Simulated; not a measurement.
# Lu4Se8Mg2, LDA: a self-consistent calculation at fixed positions

Program: an electronic-structure code (development build), plane waves with its own PAW datasets. The cell is a known structure type with other elements put in, at an estimated volume. It was generated, and needn't be a real material.

## Input

Lengths are in Å, energies in eV and positions fractional. Keys for the starting density, mixing and convergence are left out.

```yaml
crystal:
  lattice:
    - [0.0, 5.791319, 5.791319]
    - [5.791319, 0.0, 5.791319]
    - [5.791319, 5.791319, 0.0]
  atoms:
    - { symbol: Lu, position: [0.625, 0.625, 0.625] }
    - { symbol: Lu, position: [0.125, 0.625, 0.625] }
    - { symbol: Lu, position: [0.625, 0.625, 0.125] }
    - { symbol: Lu, position: [0.625, 0.125, 0.625] }
    - { symbol: Se, position: [0.374, 0.374, 0.374] }
    - { symbol: Se, position: [0.372, 0.876, 0.876] }
    - { symbol: Se, position: [0.374, 0.374, 0.878] }
    - { symbol: Se, position: [0.876, 0.372, 0.876] }
    - { symbol: Se, position: [0.878, 0.374, 0.374] }
    - { symbol: Se, position: [0.876, 0.876, 0.876] }
    - { symbol: Se, position: [0.374, 0.878, 0.374] }
    - { symbol: Se, position: [0.876, 0.876, 0.372] }
    - { symbol: Mg, position: [0.0, 0.0, 0.0] }
    - { symbol: Mg, position: [0.25, 0.25, 0.25] }
kpoints:
  mp_grid: { grid: [3, 3, 3], shift: [0.0, 0.0, 0.0] }
magnetization:
  spin_polarized: false
scf:
  occupations: { method: methfessel_paxton, width: 0.0503 }
  lower_state_search: "off"
hamiltonian:
  pseudopotentials: { kind: paw }
  xc: lda
basis:
  ecutwfc: 420
```

## Result

- Free energy: -104862.6499 eV per cell, -7490.1893 eV per atom (its zero depends on the PAW datasets)
- Energy extrapolated to zero smearing: -104862.6499 eV per cell
- Valence electrons: 248
- k-points at the start of the run: 4
- Spin: not polarised

Electrons near each atom are the smooth valence density's integral over a sphere (radii in Å: Lu 1.40, Se 1.40, Mg 1.40). The spheres may overlap, only waves up to 11 Å⁻¹ are summed, and the values aren't ionic charges.

| Atom | Electrons |
|---|---|
| Lu 1 | 22.68 |
| Lu 2 | 22.68 |
| Lu 3 | 22.68 |
| Lu 4 | 22.68 |
| Se 5 | 15.06 |
| Se 6 | 15.06 |
| Se 7 | 15.06 |
| Se 8 | 15.06 |
| Se 9 | 15.06 |
| Se 10 | 15.06 |
| Se 11 | 15.06 |
| Se 12 | 15.06 |
| Mg 13 | 9.12 |
| Mg 14 | 9.12 |

Long-wave Fourier components of the smooth valence density, as its integral over the cell times exp(-iG·r), in electrons:

| h k l | d, Å | Re | Im |
|---|---|---|---|
| 0 0 1 | 6.687 | -22.2 | 22.2 |
| 0 1 0 | 6.687 | -22.2 | 22.2 |
| 1 0 0 | 6.687 | -22.2 | 22.2 |
| 1 1 1 | 6.687 | -22.2 | -22.2 |
| 0 1 -1 | 4.095 | 15.7 | 0.00 |
| 1 0 -1 | 4.095 | 15.7 | 0.00 |
| 1 1 2 | 4.095 | 15.7 | 0.00 |
| 1 2 1 | 4.095 | 15.7 | 0.00 |
| 1 -1 0 | 4.095 | 15.7 | 0.00 |
| 2 1 1 | 4.095 | 15.7 | 0.00 |
| 0 1 2 | 3.492 | 33.9 | 33.9 |
| 0 2 1 | 3.492 | 33.9 | 33.9 |
| 1 0 2 | 3.492 | 33.9 | 33.9 |
| 1 1 -1 | 3.492 | 33.9 | -33.9 |

This state isn't known to be the ground state.
